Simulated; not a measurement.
# N2Zn2Li2, PBEsol: a self-consistent calculation at fixed positions

Program: an electronic-structure code (development build), plane waves with its own PAW datasets. The cell is disordered. It was generated, and needn't be a real material.

## Input

Lengths are in Å, energies in eV and positions fractional. Keys for the starting density, mixing and convergence are left out.

```yaml
crystal:
  lattice:
    - [5.10209, 0.535123, 0.04538]
    - [0.379017, 3.378647, -0.08581]
    - [-0.546059, -0.524877, 3.752383]
  atoms:
    - { symbol: "N", position: [0.775517, 0.37185, 0.568174] }
    - { symbol: "N", position: [0.920865, 0.091942, 0.181015] }
    - { symbol: Zn, position: [0.996822, 0.822563, 0.671983] }
    - { symbol: Zn, position: [0.224586, 0.389213, 0.155167] }
    - { symbol: Li, position: [0.449183, 0.042132, 0.642234] }
    - { symbol: Li, position: [0.629075, 0.623213, 0.107261] }
kpoints:
  mp_grid: { grid: [4, 6, 5], shift: [0.0, 0.0, 0.5] }
magnetization:
  spin_polarized: false
scf:
  occupations: { method: gaussian, width: 0.2097 }
  lower_state_search: "off"
hamiltonian:
  pseudopotentials: { kind: paw }
  xc: pbesol
basis:
  ecutwfc: 420
```

## Result

- Free energy: -7722.2502 eV per cell, -1287.0417 eV per atom (its zero depends on the PAW datasets)
- Energy extrapolated to zero smearing: -7722.2380 eV per cell
- Valence electrons: 40
- k-points at the start of the run: 62
- Spin: not polarised

Electrons near each atom are the smooth valence density's integral over a sphere (radii in Å: N 1.02, Zn 1.40, Li 1.40). The spheres may overlap, only waves up to 11 Å⁻¹ are summed, and the values aren't ionic charges.

| Atom | Electrons |
|---|---|
| N 1 | 4.68 |
| N 2 | 4.69 |
| Zn 3 | 11.84 |
| Zn 4 | 11.47 |
| Li 5 | 2.95 |
| Li 6 | 3.21 |

Long-wave Fourier components of the smooth valence density, as the integral over the cell of the density times exp(-iG·r), in electrons:

| h k l | d, Å | Re | Im |
|---|---|---|---|
| 1 0 0 | 4.979 | 12.5 | -2.66 |
| 0 0 1 | 3.743 | -0.69 | -1.06 |
| 0 1 0 | 3.284 | -2.03 | -1.44 |
| 1 0 -1 | 3.171 | 3.46 | -9.25 |
| 1 1 0 | 3.023 | 0.76 | 8.36 |
| 1 0 1 | 2.840 | -7.73 | -2.17 |
| 0 1 -1 | 2.676 | 5.78 | -10.7 |
| 1 1 -1 | 2.634 | -1.88 | -4.25 |
| 1 -1 0 | 2.526 | 6.72 | -0.45 |
| 2 0 0 | 2.489 | 0.44 | 0.44 |
| 0 1 1 | 2.303 | -12.6 | 3.08 |
| 2 1 0 | 2.199 | 13.0 | 15.7 |
| 2 0 -1 | 2.191 | -2.93 | -13.1 |
| 1 -1 1 | 2.152 | 17.6 | 4.67 |

This state isn't known to be the ground state.
